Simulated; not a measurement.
# NiCl2, LC-ωPBE: a self-consistent calculation at fixed positions

Program: an electronic-structure code (development build), plane waves with its own PAW datasets. The cell is strained, with displaced atoms. It was generated, and needn't be a real material.

## Input

Lengths are in Å, energies in eV and positions fractional. Keys for the starting density, mixing and convergence are left out.

```yaml
crystal:
  lattice:
    - [3.539371, -0.120785, 0.083466]
    - [-1.874288, 2.965825, -0.031328]
    - [0.205861, -1.917357, 6.083393]
  atoms:
    - { symbol: Ni, position: [0.070611, 0.992983, 0.990639], spin: 2.0 }
    - { symbol: Cl, position: [0.218054, 0.471997, 0.71133], spin: 0.0 }
    - { symbol: Cl, position: [0.615034, 0.457643, 0.28155], spin: 0.0 }
kpoints:
  mp_grid: { grid: [6, 6, 3], shift: [0, 0, 0] }
magnetization:
  spin_polarized: true
scf:
  occupations: { method: fermi_dirac }
hamiltonian:
  pseudopotentials: { kind: paw }
  xc: lc_wpbe
basis:
  ecutwfc: 420
```

## Result

- Free energy: -8003.3514 eV per cell, -2667.7838 eV per atom (its zero depends on the PAW datasets)
- Energy extrapolated to zero smearing: -8003.3514 eV per cell
- Valence electrons: 32
- k-points at the start of the run: 56
- Spin: collinear
- Total spin moment of the cell: about 2.0 μB

Electrons near each atom are the smooth valence density's integral over a sphere (radii in Å: Ni 1.38, Cl 1.28). The spheres may overlap, only waves up to 11 Å⁻¹ are summed, and the values aren't ionic charges. The spin moments are the program's own, from other spheres that don't overlap.

| Atom | Electrons | Spin moment, μB |
|---|---|---|
| Ni 1 | 16.86 | 1.70 |
| Cl 2 | 6.19 | 0.12 |
| Cl 3 | 6.23 | 0.10 |

Long-wave Fourier components of the smooth valence density, as its integral over the cell times exp(-iG·r), in electrons:

| h k l | d, Å | Re | Im |
|---|---|---|---|
| 0 0 1 | 6.085 | 13.7 | 0.88 |
| 1 -1 0 | 3.052 | 13.7 | -5.74 |
| 0 0 2 | 3.043 | 6.74 | 1.30 |
| 1 -1 1 | 2.980 | 5.54 | -7.83 |
| 1 0 0 | 2.908 | 9.95 | -6.76 |
| 0 1 -1 | 2.860 | 14.7 | 0.13 |
| 0 1 0 | 2.771 | 6.84 | -0.81 |
| 1 0 -1 | 2.752 | 6.60 | -8.81 |
| 1 -1 -1 | 2.530 | 14.9 | -5.14 |
| 1 0 1 | 2.513 | 15.6 | -1.96 |
| 0 1 -2 | 2.438 | 16.2 | -0.14 |
| 1 -1 2 | 2.413 | 11.7 | -4.15 |
| 0 1 1 | 2.281 | 12.0 | 1.33 |
| 1 0 -2 | 2.236 | 11.9 | -4.89 |

This state isn't known to be the ground state.
